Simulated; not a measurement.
# SrGaHSi, PBE: a self-consistent calculation at fixed positions

Program: an electronic-structure code (development build), plane waves with its own PAW datasets. The cell is disordered. It was generated, and needn't be a real material.

## Input

Lengths are in Å, energies in eV and positions fractional. Keys for the starting density, mixing and convergence are left out.

```yaml
crystal:
  lattice:
    - [4.337515, -0.14435, -0.15476]
    - [-0.956986, 4.199303, -1.038212]
    - [-0.211366, 0.925986, 4.592703]
  atoms:
    - { symbol: Sr, position: [0.272238, 0.406889, 0.290667] }
    - { symbol: Ga, position: [0.388475, 0.968168, 0.773111] }
    - { symbol: H, position: [0.495956, 0.457192, 0.809291] }
    - { symbol: Si, position: [0.857178, 0.78594, 0.999265] }
kpoints:
  mp_grid: { grid: [4, 4, 4], shift: [0.0, 0.5, 0.0] }
magnetization:
  spin_polarized: false
scf:
  occupations: { method: fermi_dirac }
  lower_state_search: "off"
hamiltonian:
  pseudopotentials: { kind: paw }
  xc: pbe
basis:
  ecutwfc: 420
```

## Result

- Free energy: -7978.5606 eV per cell, -1994.6401 eV per atom (its zero depends on the PAW datasets)
- Energy extrapolated to zero smearing: -7978.5331 eV per cell
- Valence electrons: 28
- k-points at the start of the run: 32
- Spin: not polarised

Electrons near each atom are the smooth valence density's integral over a sphere (radii in Å: Sr 1.40, Ga 1.40, H 0.66, Si 1.40). The spheres may overlap, only waves up to 11 Å⁻¹ are summed, and the values aren't ionic charges.

| Atom | Electrons |
|---|---|
| Sr 1 | 8.09 |
| Ga 2 | 11.98 |
| H 3 | 0.60 |
| Si 4 | 3.18 |

Long-wave Fourier components of the smooth valence density, as its integral over the cell times exp(-iG·r), in electrons:

| h k l | d, Å | Re | Im |
|---|---|---|---|
| 0 0 1 | 4.665 | 2.56 | 4.97 |
| 0 1 0 | 4.295 | 4.80 | 0.50 |
| 1 0 0 | 4.197 | -8.45 | -11.5 |
| 1 -1 0 | 3.450 | -2.91 | -1.53 |
| 1 0 -1 | 3.283 | -1.45 | 8.63 |
| 0 1 -1 | 3.251 | 6.64 | -10.5 |
| 0 1 1 | 3.077 | -1.83 | 14.1 |
| 1 0 1 | 2.980 | 1.06 | -5.70 |
| 1 -1 -1 | 2.822 | -8.23 | 7.94 |
| 1 -1 1 | 2.728 | 6.22 | -11.2 |
| 1 1 0 | 2.693 | -6.95 | -2.26 |
| 1 1 -1 | 2.437 | -9.42 | 1.55 |
| 0 0 2 | 2.333 | -10.3 | 4.07 |
| 1 1 1 | 2.240 | 8.03 | -4.20 |

This state isn't known to be the ground state.
